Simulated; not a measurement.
# I6Cs2Pt, PBE0: a self-consistent calculation at fixed positions

Program: an electronic-structure code (development build), plane waves with its own PAW datasets. The cell is strained, with displaced atoms. It was generated, and needn't be a real material.

## Input

Lengths are in Å, energies in eV and positions fractional. Keys for the starting density, mixing and convergence are left out.

```yaml
crystal:
  lattice:
    - [0.061925, 5.372465, 5.757901]
    - [5.713444, -0.007864, 5.82769]
    - [5.837978, 5.566787, -0.132398]
  atoms:
    - { symbol: I, position: [0.765446, 0.226588, 0.239121] }
    - { symbol: I, position: [0.232311, 0.75919, 0.245354] }
    - { symbol: I, position: [0.238867, 0.757585, 0.770806] }
    - { symbol: I, position: [0.770175, 0.238012, 0.758687] }
    - { symbol: I, position: [0.2296, 0.233493, 0.76781] }
    - { symbol: I, position: [0.776041, 0.757927, 0.230356] }
    - { symbol: Cs, position: [0.245195, 0.258307, 0.246807] }
    - { symbol: Cs, position: [0.746614, 0.754698, 0.74897] }
    - { symbol: Pt, position: [0.996682, 0.00779, 0.991338] }
kpoints:
  mp_grid: { grid: [2, 2, 2], shift: [0, 0, 0] }
magnetization:
  spin_polarized: false
scf:
  occupations: { method: fermi_dirac }
hamiltonian:
  pseudopotentials: { kind: paw }
  xc: pbe0
basis:
  ecutwfc: 420
```

## Result

The hybrid ran on the mesh above. Its free energy and density were then corrected to a 3×3×3 mesh, by adding the change that a PBE run showed between the two meshes.

- Free energy: -68979.7163 eV per cell, -7664.4129 eV per atom (its zero depends on the PAW datasets)
- Valence electrons: 138
- k-points at the start of the run: 8
- Spin: not polarised

Electrons near each atom are the smooth valence density's integral over a sphere (radii in Å: I 1.40, Cs 1.40, Pt 1.40). The spheres may overlap, only waves up to 11 Å⁻¹ are summed, and the values aren't ionic charges.

| Atom | Electrons |
|---|---|
| I 1 | 15.10 |
| I 2 | 15.12 |
| I 3 | 15.09 |
| I 4 | 15.18 |
| I 5 | 15.10 |
| I 6 | 15.08 |
| Cs 7 | 6.69 |
| Cs 8 | 6.69 |
| Pt 9 | 17.00 |

Long-wave Fourier components of the smooth valence density, as the integral over the cell of the density times exp(-iG·r), in electrons:

| h k l | d, Å | Re | Im |
|---|---|---|---|
| 0 0 1 | 6.741 | 24.0 | 0.74 |
| 0 1 0 | 6.544 | 23.0 | -0.50 |
| 1 1 1 | 6.536 | 25.4 | 0.44 |
| 1 0 0 | 6.433 | 26.4 | 0.18 |
| 1 1 0 | 5.856 | 32.3 | 0.57 |
| 0 1 1 | 5.742 | 32.0 | 0.74 |
| 1 0 1 | 5.469 | 31.4 | -0.36 |
| 1 0 -1 | 4.120 | -1.15 | -0.08 |
| 1 2 1 | 4.080 | -1.41 | -3.17 |
| 0 1 -1 | 4.069 | -2.01 | -0.96 |
| 1 1 2 | 4.027 | -1.76 | 2.95 |
| 2 1 1 | 3.928 | -1.30 | 1.17 |
| 1 -1 0 | 3.897 | -1.92 | 2.36 |
| 1 1 -1 | 3.559 | 6.24 | -0.90 |

This state isn't known to be the ground state.
